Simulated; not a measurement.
# PdCe2In8, PBE: a self-consistent calculation at fixed positions

Program: an electronic-structure code (development build), plane waves with its own PAW datasets. The cell is a slab in vacuum. It was generated, and needn't be a real material.

## Input

Lengths are in Å, energies in eV and positions fractional. Keys for the starting density, mixing and convergence are left out.

```yaml
crystal:
  lattice:
    - [13.098629, 0.0, 0.0]
    - [-1.691597, 6.480648, 0.0]
    - [0.0, 0.0, 19.2684282]
  atoms:
    - { symbol: Pd, position: [0.493699, 0.082354, 0.44113614], spin: 1.0 }
    - { symbol: Ce, position: [0.768854, 0.221681, 0.49110431], spin: 1.0 }
    - { symbol: Ce, position: [0.130192, 0.411615, 0.55129151], spin: 1.0 }
    - { symbol: In, position: [0.991236, 0.582236, 0.45075566], spin: 0.0 }
    - { symbol: In, position: [0.982359, 0.07176, 0.44459614], spin: 0.0 }
    - { symbol: In, position: [0.561656, 0.362695, 0.54227748], spin: 0.0 }
    - { symbol: In, position: [0.550924, 0.860567, 0.54337375], spin: 0.0 }
    - { symbol: In, position: [0.344972, 0.251821, 0.50270973], spin: 0.0 }
    - { symbol: In, position: [0.328486, 0.743931, 0.5024226], spin: 0.0 }
    - { symbol: In, position: [0.765871, 0.701279, 0.49511635], spin: 0.0 }
    - { symbol: In, position: [0.12582, 0.911957, 0.55886386], spin: 0.0 }
kpoints:
  mp_grid: { grid: [2, 3, 1], shift: [0.0, 0.0, 0.0] }
magnetization:
  spin_polarized: true
scf:
  occupations: { method: fermi_dirac }
hamiltonian:
  pseudopotentials: { kind: paw }
  xc: pbe
efield:
  axis: 3
  dipole_correction: true
basis:
  ecutwfc: 420
```

## Result

- Free energy: -64901.9936 eV per cell, -5900.1812 eV per atom (its zero depends on the PAW datasets)
- Energy extrapolated to zero smearing: -64901.6036 eV per cell
- Valence electrons: 146
- k-points at the start of the run: 4
- Spin: collinear
- Total spin moment of the cell: about 3.1 μB

Electrons near each atom are the smooth valence density's integral over a sphere (radii in Å: Pd 1.40, Ce 1.40, In 1.40). The spheres may overlap, only waves up to 11 Å⁻¹ are summed, and the values aren't ionic charges. The spin moments are the program's own, from other spheres that don't overlap.

| Atom | Electrons | Spin moment, μB |
|---|---|---|
| Pd 1 | 17.19 | 0.01 |
| Ce 2 | 9.30 | 1.18 |
| Ce 3 | 9.35 | 1.14 |
| In 4 | 11.39 | 0.03 |
| In 5 | 11.35 | 0.04 |
| In 6 | 11.44 | 0.01 |
| In 7 | 11.40 | 0.01 |
| In 8 | 11.39 | 0.01 |
| In 9 | 11.39 | 0.02 |
| In 10 | 11.37 | 0.02 |
| In 11 | 11.38 | 0.01 |

Long-wave Fourier components of the smooth valence density, as its integral over the cell times exp(-iG·r), in electrons:

| h k l | d, Å | Re | Im |
|---|---|---|---|
| 0 0 1 | 19.268 | -138 | -0.27 |
| 1 0 0 | 12.674 | -10.0 | -4.84 |
| 1 0 1 | 10.589 | 15.4 | 1.48 |
| 1 0 -1 | 10.589 | 5.20 | 6.93 |
| 0 0 2 | 9.634 | 118 | 0.52 |
| 1 0 2 | 7.670 | -19.9 | 2.79 |
| 1 0 -2 | 7.670 | -1.79 | -7.84 |
| 0 1 0 | 6.481 | 13.8 | -4.50 |
| 1 -1 0 | 6.470 | -12.4 | -13.2 |
| 0 0 3 | 6.423 | -89.1 | -0.64 |
| 2 0 0 | 6.337 | 24.3 | -5.92 |
| 0 1 1 | 6.143 | -16.0 | -0.40 |
| 0 1 -1 | 6.143 | -8.54 | 8.40 |
| 1 -1 1 | 6.134 | 9.81 | 17.3 |

This state isn't known to be the ground state. An open f shell has many self-consistent states, and a run often ends in a higher one.
